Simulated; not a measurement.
# O8Ta2F2, PBE: a self-consistent calculation at fixed positions

Program: an electronic-structure code (development build), plane waves with its own PAW datasets. The cell is a known structure type with other elements put in, then strained and with its atoms displaced. It was generated, and needn't be a real material.

## Input

Lengths are in Å, energies in eV and positions fractional. Keys for the starting density, mixing and convergence are left out.

```yaml
crystal:
  lattice:
    - [-3.087859, 3.122101, 2.811936]
    - [3.268759, -3.17193, 3.073241]
    - [3.135041, 3.219112, -2.868369]
  atoms:
    - { symbol: O, position: [0.495374, 0.328402, 0.16945] }
    - { symbol: O, position: [0.071112, 0.379229, 0.322852] }
    - { symbol: O, position: [0.149424, 0.311576, 0.823079] }
    - { symbol: O, position: [0.089128, 0.74185, 0.695087] }
    - { symbol: O, position: [0.26483, 0.93868, 0.336707] }
    - { symbol: O, position: [0.685824, 0.505035, 0.839026] }
    - { symbol: O, position: [0.600505, 0.917538, 0.676182] }
    - { symbol: O, position: [0.657173, 0.832146, 0.175943] }
    - { symbol: Ta, position: [0.997478, 0.986485, 0.998464] }
    - { symbol: Ta, position: [0.742009, 0.250293, 0.494982] }
    - { symbol: F, position: [0.495526, 0.484418, 0.994537] }
    - { symbol: F, position: [0.246559, 0.739772, 0.492607] }
kpoints:
  mp_grid: { grid: [4, 4, 4], shift: [0.5, 0.0, 0.0] }
magnetization:
  spin_polarized: false
scf:
  occupations: { method: fermi_dirac, width: 0.1081 }
  lower_state_search: "off"
hamiltonian:
  pseudopotentials: { kind: paw }
  xc: pbe
basis:
  ecutwfc: 420
```

## Result

- Free energy: -25991.6637 eV per cell, -2165.9720 eV per atom (its zero depends on the PAW datasets)
- Energy extrapolated to zero smearing: -25991.5412 eV per cell
- Valence electrons: 88
- k-points at the start of the run: 32
- Spin: not polarised

Electrons near each atom are the smooth valence density's integral over a sphere (radii in Å: O 0.95, Ta 1.40, F 0.96). The spheres may overlap, only waves up to 11 Å⁻¹ are summed, and the values aren't ionic charges.

| Atom | Electrons |
|---|---|
| O 1 | 5.76 |
| O 2 | 5.65 |
| O 3 | 5.70 |
| O 4 | 5.68 |
| O 5 | 5.71 |
| O 6 | 5.75 |
| O 7 | 5.66 |
| O 8 | 5.65 |
| Ta 9 | 11.25 |
| Ta 10 | 11.19 |
| F 11 | 7.06 |
| F 12 | 6.86 |

Long-wave Fourier components of the smooth valence density, as its integral over the cell times exp(-iG·r), in electrons:

| h k l | d, Å | Re | Im |
|---|---|---|---|
| 0 0 1 | 4.537 | 0.79 | -0.07 |
| 0 1 0 | 4.469 | 1.00 | -1.40 |
| 1 -1 0 | 4.467 | 0.42 | -0.56 |
| 0 1 -1 | 4.349 | 1.49 | 1.96 |
| 1 0 0 | 4.271 | 0.09 | 0.50 |
| 1 0 -1 | 4.197 | 1.34 | -1.64 |
| 1 -1 -1 | 3.197 | 31.0 | -1.39 |
| 1 -1 1 | 3.170 | 31.6 | -1.83 |
| 1 1 -1 | 2.938 | 1.54 | 0.54 |
| 0 1 1 | 2.631 | -7.14 | -5.29 |
| 1 -2 0 | 2.621 | -5.28 | 6.99 |
| 1 -2 1 | 2.589 | -8.48 | -4.21 |
| 1 0 1 | 2.582 | -5.26 | 7.14 |
| 0 1 -2 | 2.558 | -6.31 | 4.58 |

This state isn't known to be the ground state.
